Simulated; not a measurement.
# Cm2Si4, PBE: a self-consistent calculation at fixed positions

Program: an electronic-structure code (development build), plane waves with its own PAW datasets. The cell matches entry 1536282 of the Crystallography Open Database, at 1.026 times its volume per atom.

## Input

Lengths are in Å, energies in eV and positions fractional. Keys for the starting density, mixing and convergence are left out.

```yaml
crystal:
  lattice:
    - [-1.99876633, 1.99876633, 6.91977645]
    - [1.99876633, -1.99876633, 6.91977645]
    - [1.99876633, 1.99876633, -6.91977645]
  atoms:
    - { symbol: Cm, position: [0.0, 0.0, 0.0] }
    - { symbol: Cm, position: [0.75, 0.25, 0.5] }
    - { symbol: Si, position: [0.417, 0.417, 0.0] }
    - { symbol: Si, position: [0.167, 0.667, 0.5] }
    - { symbol: Si, position: [0.333, 0.833, 0.5] }
    - { symbol: Si, position: [0.583, 0.583, 0.0] }
kpoints:
  mp_grid: { grid: [5, 5, 6], shift: [0.5, 0.5, 0.5] }
magnetization:
  spin_polarized: true
scf:
  occupations: { method: fermi_dirac }
hamiltonian:
  pseudopotentials: { kind: paw }
  xc: pbe
basis:
  ecutwfc: 420
```

## Result

- Free energy: -34934.9536 eV per cell, -5822.4923 eV per atom (its zero depends on the PAW datasets)
- Energy extrapolated to zero smearing: -34934.8917 eV per cell
- Valence electrons: 52
- k-points at the start of the run: 45
- Spin: collinear
- Total spin moment of the cell: about 12.6 μB

Electrons near each atom are the smooth valence density's integral over a sphere (radii in Å: Cm 1.40, Si 1.40). The spheres may overlap, only waves up to 11 Å⁻¹ are summed, and the values aren't ionic charges. The spin moments are the program's own, from other spheres that don't overlap.

| Atom | Electrons | Spin moment, μB |
|---|---|---|
| Cm 1 | 15.49 | 6.41 |
| Cm 2 | 15.49 | 6.41 |
| Si 3 | 3.75 | -0.07 |
| Si 4 | 3.75 | -0.07 |
| Si 5 | 3.75 | -0.07 |
| Si 6 | 3.75 | -0.07 |

Long-wave Fourier components of the smooth valence density, as its integral over the cell times exp(-iG·r), in electrons:

| h k l | d, Å | Re | Im |
|---|---|---|---|
| 0 1 0 | 3.841 | 8.67 | -8.67 |
| 0 1 -1 | 3.841 | 8.67 | 8.67 |
| 1 0 0 | 3.841 | 8.67 | 8.67 |
| 1 0 -1 | 3.841 | 8.67 | -8.67 |
| 2 2 -2 | 3.460 | 18.8 | 0.00 |
| 1 2 -2 | 3.021 | 9.58 | -9.58 |
| 1 2 -1 | 3.021 | 9.58 | 9.58 |
| 2 1 -2 | 3.021 | 9.58 | 9.58 |
| 2 1 -1 | 3.021 | 9.58 | -9.58 |
| 0 2 -1 | 2.617 | 17.6 | 0.00 |
| 1 1 0 | 2.617 | 17.6 | 0.00 |
| 1 1 -2 | 2.617 | 17.6 | 0.00 |
| 2 0 -1 | 2.617 | 17.6 | 0.00 |
| 2 3 -3 | 2.276 | 7.25 | 7.25 |

This state isn't known to be the ground state. An open f shell has many self-consistent states, and a run often ends in a higher one.
